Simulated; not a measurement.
# ScSnCu, a composed functional: a self-consistent calculation at fixed positions

Program: an electronic-structure code (development build), plane waves with its own PAW datasets. The cell is a known structure type with other elements put in, at an estimated volume. It was generated, and needn't be a real material.

## Input

Lengths are in Å, energies in eV and positions fractional. Keys for the starting density, mixing and convergence are left out.

```yaml
crystal:
  lattice:
    - [0.0, 3.090474, 3.090474]
    - [3.090474, 0.0, 3.090474]
    - [3.090474, 3.090474, 0.0]
  atoms:
    - { symbol: Sc, position: [0.25, 0.25, 0.25] }
    - { symbol: Sn, position: [0.0, 0.0, 0.0] }
    - { symbol: Cu, position: [0.5, 0.5, 0.5] }
kpoints:
  mp_grid: { grid: [5, 5, 5], shift: [0.0, 0.0, 0.0] }
magnetization:
  spin_polarized: false
scf:
  occupations: { method: fermi_dirac }
  lower_state_search: "off"
hamiltonian:
  pseudopotentials: { kind: paw }
  xc:
    exchange: { pbe: { weight: 1.0, kappa: 0.671, mu: 0.1326 } }
    correlation: { pbe: { weight: 1.0, beta: 0.0637 } }
basis:
  ecutwfc: 420
```

## Result

- Free energy: -14645.8569 eV per cell, -4881.9523 eV per atom (its zero depends on the PAW datasets)
- Energy extrapolated to zero smearing: -14645.8257 eV per cell
- Valence electrons: 44
- k-points at the start of the run: 10
- Spin: not polarised

Electrons near each atom are the smooth valence density's integral over a sphere (radii in Å: Sc 1.40, Sn 1.40, Cu 1.40). The spheres may overlap, only waves up to 11 Å⁻¹ are summed, and the values aren't ionic charges.

| Atom | Electrons |
|---|---|
| Sc 1 | 9.84 |
| Sn 2 | 12.54 |
| Cu 3 | 18.53 |

Long-wave Fourier components of the smooth valence density, as the integral over the cell of the density times exp(-iG·r), in electrons:

| h k l | d, Å | Re | Im |
|---|---|---|---|
| 0 0 1 | 3.569 | -6.24 | -7.18 |
| 0 1 0 | 3.569 | -6.24 | -7.18 |
| 1 0 0 | 3.569 | -6.24 | -7.18 |
| 1 1 1 | 3.569 | -6.24 | 7.18 |
| 0 1 1 | 3.091 | 16.6 | 0.00 |
| 1 0 1 | 3.091 | 16.6 | 0.00 |
| 1 1 0 | 3.091 | 16.6 | 0.00 |
| 0 1 -1 | 2.185 | 22.5 | 0.00 |
| 1 0 -1 | 2.185 | 22.5 | 0.00 |
| 1 1 2 | 2.185 | 22.5 | 0.00 |
| 1 2 1 | 2.185 | 22.5 | 0.00 |
| 1 -1 0 | 2.185 | 22.5 | 0.00 |
| 2 1 1 | 2.185 | 22.5 | 0.00 |
| 0 1 2 | 1.864 | -6.01 | 3.65 |

This state isn't known to be the ground state.
